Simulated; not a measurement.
# Pd4Ba2Ag8, r2SCAN: a self-consistent calculation at fixed positions

Program: an electronic-structure code (development build), plane waves with its own PAW datasets. The cell is a known structure type with other elements put in, at an estimated volume. It was generated, and needn't be a real material.

## Input

Lengths are in Å, energies in eV and positions fractional. Keys for the starting density, mixing and convergence are left out.

```yaml
crystal:
  lattice:
    - [8.057332, 0.0, 0.0]
    - [0.0, 8.057332, 0.0]
    - [0.0, 0.0, 4.294729]
  atoms:
    - { symbol: Pd, position: [0.27762, 0.27762, 0.0] }
    - { symbol: Pd, position: [0.22238, 0.77762, 0.5] }
    - { symbol: Pd, position: [0.72238, 0.72238, 0.0] }
    - { symbol: Pd, position: [0.77762, 0.22238, 0.5] }
    - { symbol: Ba, position: [0.0, 0.0, 0.0] }
    - { symbol: Ba, position: [0.5, 0.5, 0.5] }
    - { symbol: Ag, position: [0.84349, 0.4097, 0.0] }
    - { symbol: Ag, position: [0.0903, 0.34349, 0.5] }
    - { symbol: Ag, position: [0.15651, 0.5903, 0.0] }
    - { symbol: Ag, position: [0.9097, 0.65651, 0.5] }
    - { symbol: Ag, position: [0.34349, 0.0903, 0.5] }
    - { symbol: Ag, position: [0.5903, 0.15651, 0.0] }
    - { symbol: Ag, position: [0.65651, 0.9097, 0.5] }
    - { symbol: Ag, position: [0.4097, 0.84349, 0.0] }
kpoints:
  mp_grid: { grid: [3, 3, 4], shift: [0.5, 0.5, 0.5] }
magnetization:
  spin_polarized: false
scf:
  occupations: { method: fermi_dirac }
  lower_state_search: "off"
hamiltonian:
  pseudopotentials: { kind: paw }
  xc: r2scan
basis:
  ecutwfc: 500
```

## Result

- Free energy: -100706.5854 eV per cell, -7193.3275 eV per atom (its zero depends on the PAW datasets)
- Energy extrapolated to zero smearing: -100706.5248 eV per cell
- Valence electrons: 244
- k-points at the start of the run: 6
- Spin: not polarised

Electrons near each atom are the smooth valence density's integral over a sphere (radii in Å: Pd 1.40, Ba 1.40, Ag 1.40). The spheres may overlap, only waves up to 11 Å⁻¹ are summed, and the values aren't ionic charges.

| Atom | Electrons |
|---|---|
| Pd 1 | 17.42 |
| Pd 2 | 17.42 |
| Pd 3 | 17.42 |
| Pd 4 | 17.42 |
| Ba 5 | 7.40 |
| Ba 6 | 7.40 |
| Ag 7 | 18.16 |
| Ag 8 | 18.16 |
| Ag 9 | 18.16 |
| Ag 10 | 18.16 |
| Ag 11 | 18.16 |
| Ag 12 | 18.16 |
| Ag 13 | 18.16 |
| Ag 14 | 18.16 |

Long-wave Fourier components of the smooth valence density, as its integral over the cell times exp(-iG·r), in electrons:

| h k l | d, Å | Re | Im |
|---|---|---|---|
| 1 1 0 | 5.697 | -46.8 | 0.00 |
| 1 -1 0 | 5.697 | -46.8 | 0.00 |
| 0 2 0 | 4.029 | -40.4 | 0.00 |
| 2 0 0 | 4.029 | -40.4 | 0.00 |
| 0 1 1 | 3.790 | -16.5 | 0.00 |
| 0 1 -1 | 3.790 | -16.5 | 0.00 |
| 1 0 1 | 3.790 | -16.5 | 0.00 |
| 1 0 -1 | 3.790 | -16.5 | 0.00 |
| 1 2 0 | 3.603 | 3.13 | 0.00 |
| 1 -2 0 | 3.603 | -3.13 | 0.00 |
| 2 1 0 | 3.603 | 3.13 | 0.00 |
| 2 -1 0 | 3.603 | -3.13 | 0.00 |
| 1 1 1 | 3.429 | -0.56 | 0.00 |
| 1 1 -1 | 3.429 | -0.56 | 0.00 |

This state isn't known to be the ground state.
